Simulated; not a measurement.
# Mo2Sb2, PBE: a self-consistent calculation at fixed positions

Program: an electronic-structure code (development build), plane waves with its own PAW datasets. The cell is a known structure type with other elements put in, at an estimated volume. It was generated, and needn't be a real material.

## Input

Lengths are in Å, energies in eV and positions fractional. Keys for the starting density, mixing and convergence are left out.

```yaml
crystal:
  lattice:
    - [5.70157305, 2.85078653, 2.85078653]
    - [2.85078653, 5.70157305, 2.85078653]
    - [2.85078653, 2.85078653, 5.70157305]
  atoms:
    - { symbol: Mo, position: [0.0, 0.0, 0.0], spin: 3.0 }
    - { symbol: Mo, position: [0.5, 0.5, 0.5], spin: 3.0 }
    - { symbol: Sb, position: [0.25, 0.25, 0.25] }
    - { symbol: Sb, position: [0.75, 0.75, 0.75] }
kpoints:
  mp_grid: { grid: [5, 5, 5], shift: [0.5, 0.5, 0.5] }
magnetization:
  spin_polarized: true
scf:
  occupations: { method: fermi_dirac }
hamiltonian:
  pseudopotentials: { kind: paw }
  xc: pbe
basis:
  ecutwfc: 420
```

## Result

- Free energy: -22877.8547 eV per cell, -5719.4637 eV per atom (its zero depends on the PAW datasets)
- Energy extrapolated to zero smearing: -22877.7737 eV per cell
- Valence electrons: 58
- k-points at the start of the run: 19
- Spin: collinear
- Total spin moment of the cell: about 4.1 μB

Electrons near each atom are the smooth valence density's integral over a sphere (radii in Å: Mo 1.40, Sb 1.40). The spheres may overlap, only waves up to 11 Å⁻¹ are summed, and the values aren't ionic charges. The spin moments are the program's own, from other spheres that don't overlap.

| Atom | Electrons | Spin moment, μB |
|---|---|---|
| Mo 1 | 12.44 | 1.79 |
| Mo 2 | 12.44 | 1.79 |
| Sb 3 | 13.25 | -0.07 |
| Sb 4 | 13.25 | -0.07 |

Long-wave Fourier components of the smooth valence density, as its integral over the cell times exp(-iG·r), in electrons:

| h k l | d, Å | Re | Im |
|---|---|---|---|
| 2 2 2 | 3.292 | -2.23 | 0.00 |
| 0 1 1 | 3.292 | -2.23 | 0.00 |
| 1 0 1 | 3.292 | -2.23 | 0.00 |
| 1 1 0 | 3.292 | -2.23 | 0.00 |
| 1 1 2 | 2.851 | 31.5 | 0.00 |
| 1 2 1 | 2.851 | 31.5 | 0.00 |
| 2 1 1 | 2.851 | 31.5 | 0.00 |
| 2 3 3 | 2.016 | 20.7 | 0.00 |
| 3 3 2 | 2.016 | 20.7 | 0.00 |
| 3 2 3 | 2.016 | 20.7 | 0.00 |
| 0 1 -1 | 2.016 | 20.7 | 0.00 |
| 1 0 -1 | 2.016 | 20.7 | 0.00 |
| 1 -1 0 | 2.016 | 20.7 | 0.00 |
| 3 3 4 | 1.719 | -3.13 | 0.00 |

This state isn't known to be the ground state.
